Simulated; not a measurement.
# Hf8F15, a composed functional: a self-consistent calculation at fixed positions

Program: an electronic-structure code (development build), plane waves with its own PAW datasets. The cell is a crystal's, with a point defect. It was generated, and needn't be a real material.

## Input

Lengths are in Å, energies in eV and positions fractional. Keys for the starting density, mixing and convergence are left out.

```yaml
crystal:
  lattice:
    - [0.106266, 5.355123, 5.344477]
    - [7.815608, -2.617381, 0.099219]
    - [5.269726, 5.412725, 0.048665]
  atoms:
    - { symbol: Hf, position: [0.981458, 0.992856, 0.006333] }
    - { symbol: Hf, position: [0.989678, 0.004538, 0.506797] }
    - { symbol: Hf, position: [0.504819, 0.513987, 0.218617] }
    - { symbol: Hf, position: [0.482976, 0.494467, 0.767266] }
    - { symbol: Hf, position: [0.507587, 0.999696, 0.969158] }
    - { symbol: Hf, position: [0.495276, 0.003554, 0.489455] }
    - { symbol: Hf, position: [0.07612, 0.513665, 0.206855] }
    - { symbol: Hf, position: [0.985747, 0.503099, 0.792906] }
    - { symbol: F, position: [0.256947, 0.115879, 0.096776] }
    - { symbol: F, position: [0.235861, 0.101262, 0.587094] }
    - { symbol: F, position: [0.799997, 0.64527, 0.296526] }
    - { symbol: F, position: [0.785418, 0.622284, 0.786588] }
    - { symbol: F, position: [0.740164, 0.148511, 0.052496] }
    - { symbol: F, position: [0.739211, 0.09306, 0.577455] }
    - { symbol: F, position: [0.295239, 0.68155, 0.22617] }
    - { symbol: F, position: [0.185301, 0.595809, 0.862969] }
    - { symbol: F, position: [0.725612, 0.3754, 0.221916] }
    - { symbol: F, position: [0.758549, 0.360552, 0.681746] }
    - { symbol: F, position: [0.242341, 0.861503, 0.480668] }
    - { symbol: F, position: [0.262132, 0.875371, 0.944936] }
    - { symbol: F, position: [0.271672, 0.369112, 0.176938] }
    - { symbol: F, position: [0.250299, 0.42361, 0.653464] }
    - { symbol: F, position: [0.801752, 0.937323, 0.362215] }
kpoints:
  mp_grid: { grid: [4, 3, 4], shift: [0.0, 0.5, 0.5] }
magnetization:
  spin_polarized: false
scf:
  occupations: { method: cold, width: 0.0255 }
  lower_state_search: "off"
hamiltonian:
  pseudopotentials: { kind: paw }
  xc: { exchange: r2scan, correlation: pbe }
basis:
  ecutwfc: 500
```

## Result

- Free energy: -137999.4700 eV per cell, -5999.9770 eV per atom (its zero depends on the PAW datasets)
- Energy extrapolated to zero smearing: -137999.4698 eV per cell
- Valence electrons: 313
- k-points at the start of the run: 24
- Spin: not polarised

Electrons near each atom are the smooth valence density's integral over a sphere (radii in Å: Hf 1.40, F 0.96). The spheres may overlap, only waves up to 11 Å⁻¹ are summed, and the values aren't ionic charges.

| Atom | Electrons |
|---|---|
| Hf 1 | 23.86 |
| Hf 2 | 23.94 |
| Hf 3 | 23.87 |
| Hf 4 | 23.84 |
| Hf 5 | 24.12 |
| Hf 6 | 23.99 |
| Hf 7 | 24.24 |
| Hf 8 | 24.31 |
| F 9 | 6.81 |
| F 10 | 6.82 |
| F 11 | 6.77 |
| F 12 | 6.86 |
| F 13 | 6.81 |
| F 14 | 6.86 |
| F 15 | 6.91 |
| F 16 | 6.93 |
| F 17 | 6.81 |
| F 18 | 6.78 |
| F 19 | 6.84 |
| F 20 | 6.85 |
| F 21 | 6.91 |
| F 22 | 6.79 |
| F 23 | 6.84 |

Long-wave Fourier components of the smooth valence density, as its integral over the cell times exp(-iG·r), in electrons:

| h k l | d, Å | Re | Im |
|---|---|---|---|
| 1 0 1 | 6.492 | -3.87 | -5.04 |
| 0 1 1 | 6.321 | -20.2 | 0.93 |
| 0 1 0 | 6.161 | -1.30 | 0.52 |
| 1 -1 0 | 6.045 | -8.51 | 5.47 |
| 1 0 0 | 5.356 | 1.11 | -11.6 |
| 1 1 1 | 4.921 | 6.47 | -2.36 |
| 0 0 1 | 4.920 | 16.3 | -1.79 |
| 1 -1 1 | 4.122 | 0.38 | -8.37 |
| 0 2 1 | 4.034 | 6.26 | 5.08 |
| 1 1 2 | 3.776 | 6.19 | -24.4 |
| 1 -2 0 | 3.712 | -5.70 | -1.20 |
| 2 0 1 | 3.631 | 1.07 | 7.16 |
| 2 -1 1 | 3.600 | 9.75 | -6.14 |
| 1 -1 -1 | 3.570 | -19.9 | 11.8 |

This state isn't known to be the ground state.
